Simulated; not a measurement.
# Ni2SnVMn4Si4, a composed functional: a self-consistent calculation at fixed positions

Program: an electronic-structure code (development build), plane waves with its own PAW datasets. The cell is a stack of two films. It was generated, and needn't be a real material.

## Input

Lengths are in Å, energies in eV and positions fractional. Keys for the starting density, mixing and convergence are left out.

```yaml
crystal:
  lattice:
    - [5.137347, -0.014804, -0.027267]
    - [0.012333, -4.266812, -0.000449]
    - [-0.037248, 0.000737, 7.022612]
  atoms:
    - { symbol: Ni, position: [0.171393, 0.152465, 0.164796] }
    - { symbol: Ni, position: [0.691979, 0.208955, 0.159329] }
    - { symbol: Sn, position: [0.921126, 0.659047, 0.16189] }
    - { symbol: V, position: [0.394564, 0.698367, 0.160134] }
    - { symbol: Mn, position: [0.538475, 0.813084, 0.759287] }
    - { symbol: Mn, position: [0.249178, 0.045198, 0.467793] }
    - { symbol: Mn, position: [0.770042, 0.343896, 0.587261] }
    - { symbol: Mn, position: [0.057783, 0.564716, 0.868494] }
    - { symbol: Si, position: [0.263633, 0.554887, 0.571611] }
    - { symbol: Si, position: [0.552954, 0.361305, 0.862922] }
    - { symbol: Si, position: [0.056852, 0.01657, 0.760247] }
    - { symbol: Si, position: [0.760132, 0.820045, 0.478243] }
kpoints:
  mp_grid: { grid: [4, 4, 3], shift: [0.5, 0.5, 0.0] }
magnetization:
  spin_polarized: false
scf:
  occupations: { method: fermi_dirac, width: 0.0132 }
  lower_state_search: "off"
hamiltonian:
  pseudopotentials: { kind: paw }
  xc:
    exchange: { pbe: { weight: 1.0, kappa: 1.119, mu: 0.1515 } }
    correlation: { pbe: { weight: 1.0, beta: 0.0693 } }
basis:
  ecutwfc: 420
```

## Result

- Free energy: -38482.7912 eV per cell, -3206.8993 eV per atom (its zero depends on the PAW datasets)
- Energy extrapolated to zero smearing: -38482.7863 eV per cell
- Valence electrons: 139
- k-points at the start of the run: 24
- Spin: not polarised

Electrons near each atom are the smooth valence density's integral over a sphere (radii in Å: Ni 1.38, Sn 1.40, V 1.40, Mn 1.40, Si 1.40). The spheres may overlap, only waves up to 11 Å⁻¹ are summed, and the values aren't ionic charges.

| Atom | Electrons |
|---|---|
| Ni 1 | 18.12 |
| Ni 2 | 18.01 |
| Sn 3 | 13.07 |
| V 4 | 12.46 |
| Mn 5 | 15.29 |
| Mn 6 | 15.14 |
| Mn 7 | 15.14 |
| Mn 8 | 15.40 |
| Si 9 | 4.03 |
| Si 10 | 4.08 |
| Si 11 | 4.05 |
| Si 12 | 3.91 |

Long-wave Fourier components of the smooth valence density, as its integral over the cell times exp(-iG·r), in electrons:

| h k l | d, Å | Re | Im |
|---|---|---|---|
| 0 0 1 | 7.022 | 11.7 | -14.3 |
| 1 0 0 | 5.137 | 4.37 | -2.18 |
| 0 1 0 | 4.267 | 1.99 | -5.82 |
| 1 0 -1 | 4.167 | 13.7 | 4.07 |
| 1 0 1 | 4.125 | -2.00 | -5.72 |
| 0 1 -1 | 3.647 | 6.56 | 20.0 |
| 0 1 1 | 3.646 | -27.0 | -5.11 |
| 0 0 2 | 3.511 | -17.1 | -34.7 |
| 1 1 0 | 3.292 | -2.41 | -22.1 |
| 1 -1 0 | 3.273 | -20.4 | -8.52 |
| 1 1 -1 | 2.988 | -5.25 | 25.7 |
| 1 -1 -1 | 2.974 | 7.02 | 21.3 |
| 1 1 1 | 2.973 | -5.30 | 7.92 |
| 1 -1 1 | 2.959 | -16.5 | -0.56 |

This state isn't known to be the ground state.
